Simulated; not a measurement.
# Pd2Te4, PBE with spin-orbit coupling: a self-consistent calculation at fixed positions

Program: an electronic-structure code (development build), plane waves with its own PAW datasets. The cell is a known structure type with other elements put in, at an estimated volume. It was generated, and needn't be a real material.

## Input

Lengths are in Å, energies in eV and positions fractional. Keys for the starting density, mixing and convergence are left out.

```yaml
crystal:
  lattice:
    - [5.3684022, 0.0, 3.46364922]
    - [-2.6842016, 4.64917408, 0.0]
    - [5.3684022, 0.0, -3.46364922]
  atoms:
    - { symbol: Pd, position: [0.0, 0.0, 0.0], spin: 1, spin_axis: [0.84028, 0.0, -0.54214] }
    - { symbol: Pd, position: [0.5, 0.0, 0.5], spin: 1, spin_axis: [0.84028, 0.0, -0.54214] }
    - { symbol: Te, position: [0.41665, 0.6667, 0.91665] }
    - { symbol: Te, position: [0.91665, 0.6667, 0.41665] }
    - { symbol: Te, position: [0.0833, 0.3333, 0.5833] }
    - { symbol: Te, position: [0.5833, 0.3333, 0.0833] }
kpoints:
  mp_grid: { grid: [3, 4, 3], shift: [0.5, 0.5, 0.5] }
magnetization:
  noncollinear: true
  spin_orbit: true
scf:
  occupations: { method: fermi_dirac }
hamiltonian:
  pseudopotentials: { kind: paw_fr }
  xc: pbe
basis:
  ecutwfc: 420
```

## Result

- Free energy: -41877.6948 eV per cell, -6979.6158 eV per atom (its zero depends on the PAW datasets)
- Energy extrapolated to zero smearing: -41877.6202 eV per cell
- Valence electrons: 100
- k-points at the start of the run: 36
- Spin: spinor wavefunctions, with every site's spin moment under 0.01 μB

Electrons near each atom are the smooth valence density's integral over a sphere (radii in Å: Pd 1.40, Te 1.40). The spheres may overlap, only waves up to 11 Å⁻¹ are summed, and the values aren't ionic charges.

| Atom | Electrons |
|---|---|
| Pd 1 | 16.88 |
| Pd 2 | 16.88 |
| Te 3 | 13.88 |
| Te 4 | 13.88 |
| Te 5 | 13.88 |
| Te 6 | 13.88 |

Long-wave Fourier components of the smooth valence density, as its integral over the cell times exp(-iG·r), in electrons:

| h k l | d, Å | Re | Im |
|---|---|---|---|
| 0 1 0 | 4.649 | 4.96 | 0.00 |
| 1 -1 1 | 4.649 | 4.95 | -0.01 |
| 1 0 1 | 4.649 | 4.95 | -0.01 |
| 1 0 -1 | 3.464 | -15.8 | 0.00 |
| 1 1 -1 | 2.778 | 39.2 | 0.00 |
| 1 -1 -1 | 2.778 | 39.2 | 0.00 |
| 0 1 -2 | 2.778 | 39.2 | -0.01 |
| 2 -1 0 | 2.778 | 39.2 | 0.01 |
| 0 0 2 | 2.778 | 39.2 | 0.01 |
| 2 0 0 | 2.778 | 39.2 | 0.01 |
| 1 -2 1 | 2.684 | 54.9 | 0.01 |
| 1 1 1 | 2.684 | 54.9 | 0.01 |
| 2 -1 2 | 2.684 | 54.9 | 0.02 |
| 0 2 0 | 2.325 | 3.84 | 0.00 |

This state isn't known to be the ground state.
